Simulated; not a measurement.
# Am4, a composed functional: a self-consistent calculation at fixed positions

Program: an electronic-structure code (development build), plane waves with its own PAW datasets. The cell matches entry 9008524 of the Crystallography Open Database, at 1.041 times its volume per atom.

## Input

Lengths are in Å, energies in eV and positions fractional. Keys for the starting density, mixing and convergence are left out.

```yaml
crystal:
  lattice:
    - [1.760179, 3.048717, 0.0]
    - [-1.760179, 3.048717, 0.0]
    - [0.0, 0.0, 11.400122]
  atoms:
    - { symbol: Am, position: [0.0, 0.0, 0.0] }
    - { symbol: Am, position: [0.0, 0.0, 0.5] }
    - { symbol: Am, position: [0.33333, 0.33334, 0.75] }
    - { symbol: Am, position: [0.66666, 0.66667, 0.25] }
kpoints:
  mp_grid: { grid: [6, 6, 2], shift: [0.0, 0.0, 0.5] }
magnetization:
  spin_polarized: false
scf:
  occupations: { method: methfessel_paxton, width: 0.0317 }
  lower_state_search: "off"
hamiltonian:
  pseudopotentials: { kind: paw }
  xc: { exchange: { b88: 0.42, pbe: 0.58 }, correlation: pbe }
basis:
  ecutwfc: 420
```

## Result

- Free energy: -62538.2301 eV per cell, -15634.5575 eV per atom (its zero depends on the PAW datasets)
- Energy extrapolated to zero smearing: -62538.2301 eV per cell
- Valence electrons: 68
- k-points at the start of the run: 7
- Spin: not polarised

Electrons near each atom are the smooth valence density's integral over a sphere (radii in Å: Am 1.40). The spheres may overlap, only waves up to 11 Å⁻¹ are summed, and the values aren't ionic charges.

| Atom | Electrons |
|---|---|
| Am 1 | 14.38 |
| Am 2 | 14.38 |
| Am 3 | 14.39 |
| Am 4 | 14.39 |

Long-wave Fourier components of the smooth valence density, as the integral over the cell of the density times exp(-iG·r), in electrons:

| h k l | d, Å | Re | Im |
|---|---|---|---|
| 0 1 0 | 3.049 | 8.68 | 0.00 |
| 1 0 0 | 3.049 | 8.68 | 0.00 |
| 1 1 0 | 3.049 | 8.68 | 0.00 |
| 0 1 1 | 2.945 | 14.5 | 0.00 |
| 0 1 -1 | 2.945 | -14.5 | 0.00 |
| 1 0 1 | 2.945 | 14.5 | 0.00 |
| 1 0 -1 | 2.945 | -14.5 | 0.00 |
| 1 1 1 | 2.945 | -14.5 | 0.00 |
| 1 1 -1 | 2.945 | 14.5 | 0.00 |
| 0 0 4 | 2.850 | 32.1 | 0.00 |
| 0 1 2 | 2.688 | 22.4 | 0.00 |
| 0 1 -2 | 2.688 | 22.4 | 0.00 |
| 1 0 2 | 2.688 | 22.4 | 0.00 |
| 1 0 -2 | 2.688 | 22.4 | 0.00 |

This state isn't known to be the ground state.
